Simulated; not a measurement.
# Ga2Na2As4Zn4, BLYP with spin-orbit coupling: a self-consistent calculation at fixed positions

Program: an electronic-structure code (development build), plane waves with its own PAW datasets. The cell is a known structure type with other elements put in, then strained and with its atoms displaced. It was generated, and needn't be a real material.

## Input

Lengths are in Å, energies in eV and positions fractional. Keys for the starting density, mixing and convergence are left out.

```yaml
crystal:
  lattice:
    - [-0.037844, -0.001184, 5.904799]
    - [5.986065, -0.051781, -0.038762]
    - [2.95501, 6.612029, -2.973114]
  atoms:
    - { symbol: Ga, position: [0.740985, 0.50914, 0.989969] }
    - { symbol: Ga, position: [0.263164, 0.501341, 0.997446] }
    - { symbol: Na, position: [0.245983, 0.999015, 0.004641] }
    - { symbol: Na, position: [0.746793, 0.003336, 0.003578] }
    - { symbol: As, position: [0.592219, 0.598496, 0.190257] }
    - { symbol: As, position: [0.399074, 0.380136, 0.804977] }
    - { symbol: As, position: [0.901597, 0.795414, 0.804636] }
    - { symbol: As, position: [0.101685, 0.212941, 0.186774] }
    - { symbol: Zn, position: [0.820573, 0.415661, 0.649534] }
    - { symbol: Zn, position: [0.158938, 0.583234, 0.352507] }
    - { symbol: Zn, position: [0.6715, 0.062524, 0.352699] }
    - { symbol: Zn, position: [0.333458, 0.931674, 0.64938] }
kpoints:
  mp_grid: { grid: [4, 4, 3], shift: [0.0, 0.0, 0.5] }
magnetization:
  noncollinear: true
  spin_orbit: true
scf:
  occupations: { method: gaussian, width: 0.0137 }
hamiltonian:
  pseudopotentials: { kind: paw_fr }
  xc: blyp
basis:
  ecutwfc: 420
```

## Result

- Free energy: -43341.9971 eV per cell, -3611.8331 eV per atom (its zero depends on the PAW datasets)
- Energy extrapolated to zero smearing: -43341.9969 eV per cell
- Valence electrons: 152
- k-points at the start of the run: 26
- Spin: spinor wavefunctions, with every site's spin moment under 0.01 μB

Electrons near each atom are the smooth valence density's integral over a sphere (radii in Å: Ga 1.40, Na 1.40, As 1.40, Zn 1.40). The spheres may overlap, only waves up to 11 Å⁻¹ are summed, and the values aren't ionic charges.

| Atom | Electrons |
|---|---|
| Ga 1 | 12.73 |
| Ga 2 | 12.83 |
| Na 3 | 8.66 |
| Na 4 | 8.65 |
| As 5 | 14.41 |
| As 6 | 14.33 |
| As 7 | 14.30 |
| As 8 | 14.28 |
| Zn 9 | 10.94 |
| Zn 10 | 10.94 |
| Zn 11 | 10.93 |
| Zn 12 | 10.94 |

Long-wave Fourier components of the smooth valence density, as its integral over the cell times exp(-iG·r), in electrons:

| h k l | d, Å | Re | Im |
|---|---|---|---|
| 0 0 1 | 6.637 | 33.6 | 1.08 |
| 0 1 0 | 5.492 | -19.2 | -0.62 |
| 0 1 1 | 5.421 | -18.5 | -0.29 |
| 1 0 -1 | 5.396 | -0.50 | -0.33 |
| 1 0 0 | 5.394 | -1.90 | 0.03 |
| 1 -1 -1 | 4.231 | 2.37 | -0.17 |
| 1 1 0 | 4.176 | -2.46 | 0.91 |
| 0 1 -1 | 3.587 | -4.77 | -0.59 |
| 1 -1 0 | 3.587 | 11.1 | -1.05 |
| 1 1 -1 | 3.555 | 10.9 | -0.54 |
| 1 -1 -2 | 3.549 | -11.0 | 2.73 |
| 1 0 -2 | 3.542 | 0.63 | -1.10 |
| 1 0 1 | 3.540 | -2.08 | -1.36 |
| 0 1 2 | 3.529 | -4.11 | -0.05 |

This state isn't known to be the ground state.
